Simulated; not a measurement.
# Se4In2Al2, r2SCAN: a self-consistent calculation at fixed positions

Program: an electronic-structure code (development build), plane waves with its own PAW datasets. The cell is a known structure type with other elements put in, then strained and with its atoms displaced. It was generated, and needn't be a real material.

## Input

Lengths are in Å, energies in eV and positions fractional. Keys for the starting density, mixing and convergence are left out.

```yaml
crystal:
  lattice:
    - [-0.013925, 5.982487, -0.135939]
    - [5.688589, -0.013925, 0.083705]
    - [2.755951, 3.116445, -5.735681]
  atoms:
    - { symbol: Se, position: [0.363738, 0.376751, 0.720721] }
    - { symbol: Se, position: [0.604146, 0.134265, 0.26028] }
    - { symbol: Se, position: [0.895719, 0.87897, 0.752875] }
    - { symbol: Se, position: [0.133517, 0.591877, 0.248805] }
    - { symbol: In, position: [0.990718, 0.975685, 0.011347] }
    - { symbol: In, position: [0.735851, 0.280735, 0.501692] }
    - { symbol: Al, position: [0.489732, 0.481021, 0.013844] }
    - { symbol: Al, position: [0.266615, 0.783123, 0.46711] }
kpoints:
  mp_grid: { grid: [4, 4, 3], shift: [0.0, 0.0, 0.0] }
magnetization:
  spin_polarized: false
scf:
  occupations: { method: methfessel_paxton, width: 0.1433 }
  lower_state_search: "off"
hamiltonian:
  pseudopotentials: { kind: paw }
  xc: r2scan
basis:
  ecutwfc: 500
```

## Result

- Free energy: -34215.9674 eV per cell, -4276.9959 eV per atom (its zero depends on the PAW datasets)
- Energy extrapolated to zero smearing: -34215.9685 eV per cell
- Valence electrons: 96
- k-points at the start of the run: 26
- Spin: not polarised

Electrons near each atom are the smooth valence density's integral over a sphere (radii in Å: Se 1.40, In 1.40, Al 1.40). The spheres may overlap, only waves up to 11 Å⁻¹ are summed, and the values aren't ionic charges.

| Atom | Electrons |
|---|---|
| Se 1 | 15.31 |
| Se 2 | 15.32 |
| Se 3 | 15.22 |
| Se 4 | 15.35 |
| In 5 | 11.70 |
| In 6 | 11.83 |
| Al 7 | 2.10 |
| Al 8 | 2.13 |

Long-wave Fourier components of the smooth valence density, as its integral over the cell times exp(-iG·r), in electrons:

| h k l | d, Å | Re | Im |
|---|---|---|---|
| 0 0 1 | 5.703 | -3.14 | -1.41 |
| 1 0 1 | 5.397 | 12.2 | -3.71 |
| 1 0 0 | 5.198 | 7.89 | 5.39 |
| 0 1 0 | 5.149 | 4.81 | -10.2 |
| 0 1 1 | 5.032 | 9.33 | 14.7 |
| 1 -1 0 | 4.128 | 1.03 | -3.07 |
| 1 1 1 | 4.112 | 0.38 | 3.91 |
| 1 -1 1 | 3.431 | 17.6 | 47.1 |
| 1 1 2 | 3.353 | 21.7 | -45.6 |
| 1 1 0 | 3.319 | 15.9 | 46.9 |
| 1 0 2 | 3.277 | 1.95 | 11.3 |
| 1 -1 -1 | 3.264 | 14.7 | -43.0 |
| 0 1 -1 | 3.204 | 11.8 | 9.03 |
| 1 0 -1 | 3.144 | 10.4 | -8.23 |

This state isn't known to be the ground state.
